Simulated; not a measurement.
# Na2Cr2Se4, PBE: a self-consistent calculation at fixed positions

Program: an electronic-structure code (development build), plane waves with its own PAW datasets. The cell is strained, with displaced atoms. It was generated, and needn't be a real material.

## Input

Lengths are in Å, energies in eV and positions fractional. Keys for the starting density, mixing and convergence are left out.

```yaml
crystal:
  lattice:
    - [5.606209, 3.267429, 0.002372]
    - [-1.864511, 3.26011, -0.001434]
    - [1.872176, 1.088135, 6.68409]
  atoms:
    - { symbol: Na, position: [0.006953, 0.486249, 0.497634] }
    - { symbol: Na, position: [0.506966, 0.996938, 0.497026] }
    - { symbol: Cr, position: [0.998261, 0.00102, 0.00347] }
    - { symbol: Cr, position: [0.502018, 0.493127, 0.998468] }
    - { symbol: Se, position: [0.232732, 0.484977, 0.8038] }
    - { symbol: Se, position: [0.742225, 0.990378, 0.798939] }
    - { symbol: Se, position: [0.263925, 0.995484, 0.208552] }
    - { symbol: Se, position: [0.766492, 0.49912, 0.206104] }
kpoints:
  mp_grid: { grid: [3, 5, 3], shift: [0.5, 0.5, 0.5] }
magnetization:
  spin_polarized: true
  magnetic_field: 4.35
scf:
  occupations: { method: fermi_dirac }
hamiltonian:
  pseudopotentials: { kind: paw }
  xc: pbe
basis:
  ecutwfc: 420
```

## Result

- Free energy: -31611.0683 eV per cell, -3951.3835 eV per atom (its zero depends on the PAW datasets)
- Energy extrapolated to zero smearing: -31611.0664 eV per cell
- Valence electrons: 110
- k-points at the start of the run: 23
- Spin: collinear
- Total spin moment of the cell: about 6.0 μB

Electrons near each atom are the smooth valence density's integral over a sphere (radii in Å: Na 1.40, Cr 1.40, Se 1.40). The spheres may overlap, only waves up to 11 Å⁻¹ are summed, and the values aren't ionic charges. The spin moments are the program's own, from other spheres that don't overlap.

| Atom | Electrons | Spin moment, μB |
|---|---|---|
| Na 1 | 8.29 | 0.00 |
| Na 2 | 8.28 | 0.00 |
| Cr 3 | 13.29 | 2.82 |
| Cr 4 | 13.23 | 2.86 |
| Se 5 | 15.12 | -0.07 |
| Se 6 | 15.12 | -0.07 |
| Se 7 | 15.11 | -0.07 |
| Se 8 | 15.12 | -0.07 |

Long-wave Fourier components of the smooth valence density, as the integral over the cell of the density times exp(-iG·r), in electrons:

| h k l | d, Å | Re | Im |
|---|---|---|---|
| 0 0 1 | 6.683 | 26.0 | -0.91 |
| 1 0 0 | 6.172 | 1.10 | 0.34 |
| 1 0 1 | 5.449 | 0.10 | 0.32 |
| 1 0 -1 | 3.965 | 0.58 | -0.11 |
| 0 1 0 | 3.756 | 0.06 | -1.15 |
| 1 0 2 | 3.412 | 0.17 | -0.39 |
| 0 0 2 | 3.342 | -4.95 | 2.34 |
| 0 1 -1 | 3.275 | -1.12 | 0.13 |
| 0 1 1 | 3.273 | 0.11 | -0.35 |
| 1 1 0 | 3.220 | 0.56 | -0.01 |
| 2 0 1 | 3.203 | 0.40 | 1.08 |
| 1 -1 0 | 3.197 | 3.33 | 1.08 |
| 1 1 1 | 3.102 | -11.4 | 0.06 |
| 2 0 0 | 3.086 | -11.4 | -0.47 |

This state isn't known to be the ground state.
